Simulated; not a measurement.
# NCuGa3, HSE06: a self-consistent calculation at fixed positions

Program: an electronic-structure code (development build), plane waves with its own PAW datasets. The cell is a crystal's, with a point defect. It was generated, and needn't be a real material.

## Input

Lengths are in Å, energies in eV and positions fractional. Keys for the starting density, mixing and convergence are left out.

```yaml
crystal:
  lattice:
    - [-0.007376, 3.881467, -0.010203]
    - [3.841667, -0.007376, 2.4e-05]
    - [1.917115, 1.950091, -4.851403]
  atoms:
    - { symbol: "N", position: [0.139791, 0.161264, 0.745603] }
    - { symbol: Cu, position: [0.441657, 0.482175, 0.990971], spin: 1.0 }
    - { symbol: Ga, position: [0.842203, 0.34555, 0.261131] }
    - { symbol: Ga, position: [0.39852, 0.899479, 0.242138] }
    - { symbol: Ga, position: [0.742148, 0.725986, 0.481696] }
kpoints:
  mp_grid: { grid: [5, 5, 4], shift: [0, 0, 0] }
magnetization:
  spin_polarized: true
scf:
  occupations: { method: gaussian, width: 0.0127 }
hamiltonian:
  pseudopotentials: { kind: paw }
  xc: hse06
basis:
  ecutwfc: 420
```

## Result

- Free energy: -18350.1748 eV per cell, -3670.0350 eV per atom (its zero depends on the PAW datasets)
- Energy extrapolated to zero smearing: -18350.1748 eV per cell
- Valence electrons: 63
- k-points at the start of the run: 51
- Spin: collinear
- Total spin moment of the cell: about -2.0 μB

Electrons near each atom are the smooth valence density's integral over a sphere (radii in Å: N 1.02, Cu 1.40, Ga 1.40). The spheres may overlap, only waves up to 11 Å⁻¹ are summed, and the values aren't ionic charges. The spin moments are the program's own, from other spheres that don't overlap.

| Atom | Electrons | Spin moment, μB |
|---|---|---|
| N 1 | 4.20 | -1.90 |
| Cu 2 | 18.93 | -0.03 |
| Ga 3 | 12.66 | -0.01 |
| Ga 4 | 12.67 | -0.01 |
| Ga 5 | 12.79 | -0.04 |

Long-wave Fourier components of the smooth valence density, as its integral over the cell times exp(-iG·r), in electrons:

| h k l | d, Å | Re | Im |
|---|---|---|---|
| 0 0 1 | 4.846 | 5.59 | -18.1 |
| 1 0 1 | 3.610 | -8.24 | -12.1 |
| 1 0 0 | 3.597 | -15.2 | 3.85 |
| 0 1 1 | 3.571 | -11.2 | -11.7 |
| 0 1 0 | 3.571 | -12.6 | 2.55 |
| 1 -1 0 | 2.736 | 7.88 | 2.80 |
| 1 1 1 | 2.725 | 6.58 | 8.40 |
| 1 0 2 | 2.490 | -15.3 | 3.03 |
| 1 0 -1 | 2.477 | -17.8 | -16.7 |
| 0 1 2 | 2.473 | -18.1 | 7.33 |
| 0 1 -1 | 2.473 | -12.7 | -7.61 |
| 0 0 2 | 2.423 | 2.13 | 3.50 |
| 1 -1 1 | 2.386 | 4.00 | 22.0 |
| 1 1 2 | 2.379 | 3.92 | 21.6 |

This state isn't known to be the ground state.
